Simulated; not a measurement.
# Ru2LiO6Ag3, a composed functional: a self-consistent calculation at fixed positions

Program: an electronic-structure code (development build), plane waves with its own PAW datasets. The cell is a slab in vacuum. It was generated, and needn't be a real material.

## Input

Lengths are in Å, energies in eV and positions fractional. Keys for the starting density, mixing and convergence are left out.

```yaml
crystal:
  lattice:
    - [4.989276, 0.0, 0.0]
    - [0.886884, 6.419088, 0.0]
    - [0.0, 0.0, 20.81729406]
  atoms:
    - { symbol: Ru, position: [0.539718, 0.05702, 0.49362031] }
    - { symbol: Ru, position: [0.025952, 0.094638, 0.56997589] }
    - { symbol: Li, position: [0.048923, 0.016469, 0.42142717] }
    - { symbol: O, position: [0.203739, 0.904517, 0.51455453] }
    - { symbol: O, position: [0.332047, 0.263633, 0.55484188] }
    - { symbol: O, position: [0.717505, 0.000686, 0.57967379] }
    - { symbol: O, position: [0.382747, 0.149321, 0.40831436] }
    - { symbol: O, position: [0.857412, 0.202291, 0.46906446] }
    - { symbol: O, position: [0.749057, 0.843667, 0.43715267] }
    - { symbol: Ag, position: [0.771849, 0.588562, 0.59168565] }
    - { symbol: Ag, position: [0.782993, 0.581134, 0.46733534] }
    - { symbol: Ag, position: [0.30809, 0.578567, 0.53535137] }
kpoints:
  mp_grid: { grid: [4, 3, 1], shift: [0.5, 0.5, 0.0] }
magnetization:
  spin_polarized: false
scf:
  occupations: { method: gaussian, width: 0.0156 }
  lower_state_search: "off"
hamiltonian:
  pseudopotentials: { kind: paw }
  xc: { exchange: pbe, correlation: lda }
efield:
  axis: 3
  dipole_correction: true
  amplitude: -0.227
basis:
  ecutwfc: 420
```

## Result

- Free energy: -38434.4330 eV per cell, -3202.8694 eV per atom (its zero depends on the PAW datasets)
- Energy extrapolated to zero smearing: -38434.4310 eV per cell
- Valence electrons: 128
- k-points at the start of the run: 6
- Spin: not polarised

Electrons near each atom are the smooth valence density's integral over a sphere (radii in Å: Ru 1.40, Li 1.40, O 0.95, Ag 1.40). The spheres may overlap, only waves up to 11 Å⁻¹ are summed, and the values aren't ionic charges.

| Atom | Electrons |
|---|---|
| Ru 1 | 15.47 |
| Ru 2 | 15.81 |
| Li 3 | 3.76 |
| O 4 | 5.74 |
| O 5 | 5.67 |
| O 6 | 5.77 |
| O 7 | 5.45 |
| O 8 | 5.57 |
| O 9 | 5.72 |
| Ag 10 | 18.00 |
| Ag 11 | 18.42 |
| Ag 12 | 18.15 |

Long-wave Fourier components of the smooth valence density, as the integral over the cell of the density times exp(-iG·r), in electrons:

| h k l | d, Å | Re | Im |
|---|---|---|---|
| 0 0 1 | 20.817 | -118 | 13.9 |
| 0 0 2 | 10.409 | 92.3 | -23.3 |
| 0 0 3 | 6.939 | -57.8 | 25.5 |
| 0 1 0 | 6.419 | 0.59 | 4.65 |
| 0 1 1 | 6.134 | -2.82 | -9.79 |
| 0 1 -1 | 6.134 | 1.45 | 0.99 |
| 0 1 2 | 5.464 | 3.71 | 12.3 |
| 0 1 -2 | 5.464 | -2.05 | -4.77 |
| 0 0 4 | 5.204 | 24.0 | -20.4 |
| 1 0 0 | 4.942 | -0.83 | 18.5 |
| 1 0 1 | 4.809 | 0.53 | -11.5 |
| 1 0 -1 | 4.809 | 2.67 | -20.1 |
| 0 1 3 | 4.712 | -2.34 | -11.3 |
| 0 1 -3 | 4.712 | 0.87 | 5.24 |

This state isn't known to be the ground state.
